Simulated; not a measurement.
# I2O2Br2, r2SCAN: a self-consistent calculation at fixed positions

Program: an electronic-structure code (development build), plane waves with its own PAW datasets. The cell matches entry 9009193 of the Crystallography Open Database, at 0.974 times its volume per atom.

## Input

Lengths are in Å, energies in eV and positions fractional. Keys for the starting density, mixing and convergence are left out.

```yaml
crystal:
  lattice:
    - [4.01375, 0.0, 0.0]
    - [0.0, 3.579563, 0.0]
    - [0.0, 0.0, 8.573704]
  atoms:
    - { symbol: I, position: [0.0, 0.5, 0.113] }
    - { symbol: I, position: [0.5, 0.0, 0.887] }
    - { symbol: O, position: [0.0, 0.0, 0.98] }
    - { symbol: O, position: [0.5, 0.5, 0.02] }
    - { symbol: Br, position: [0.0, 0.0, 0.336] }
    - { symbol: Br, position: [0.5, 0.5, 0.664] }
kpoints:
  mp_grid: { grid: [5, 5, 2], shift: [0.0, 0.0, 0.0] }
magnetization:
  spin_polarized: false
scf:
  occupations: { method: fermi_dirac, width: 0.0543 }
  lower_state_search: "off"
hamiltonian:
  pseudopotentials: { kind: paw }
  xc: r2scan
basis:
  ecutwfc: 500
```

## Result

- Free energy: -21766.3423 eV per cell, -3627.7237 eV per atom (its zero depends on the PAW datasets)
- Energy extrapolated to zero smearing: -21766.3239 eV per cell
- Valence electrons: 60
- k-points at the start of the run: 18
- Spin: not polarised

Electrons near each atom are the smooth valence density's integral over a sphere (radii in Å: I 1.40, O 0.95, Br 1.40). The spheres may overlap, only waves up to 11 Å⁻¹ are summed, and the values aren't ionic charges.

| Atom | Electrons |
|---|---|
| I 1 | 15.32 |
| I 2 | 15.32 |
| O 3 | 5.79 |
| O 4 | 5.79 |
| Br 5 | 6.17 |
| Br 6 | 6.17 |

Long-wave Fourier components of the smooth valence density, as its integral over the cell times exp(-iG·r), in electrons:

| h k l | d, Å | Re | Im |
|---|---|---|---|
| 0 0 1 | 8.574 | 28.6 | 0.00 |
| 0 0 2 | 4.287 | 9.46 | 0.00 |
| 1 0 1 | 3.635 | 0.00 | -20.2 |
| 1 0 -1 | 3.635 | 0.00 | 20.2 |
| 0 1 1 | 3.303 | 0.00 | 9.46 |
| 0 1 -1 | 3.303 | 0.00 | -9.46 |
| 1 0 2 | 2.930 | 0.00 | -12.4 |
| 1 0 -2 | 2.930 | 0.00 | 12.4 |
| 0 0 3 | 2.858 | 3.01 | 0.00 |
| 0 1 2 | 2.748 | 0.00 | 24.7 |
| 0 1 -2 | 2.748 | 0.00 | -24.7 |
| 1 1 0 | 2.671 | -5.47 | 0.00 |
| 1 -1 0 | 2.671 | -5.47 | 0.00 |
| 1 1 1 | 2.551 | -7.28 | 0.00 |

This state isn't known to be the ground state.
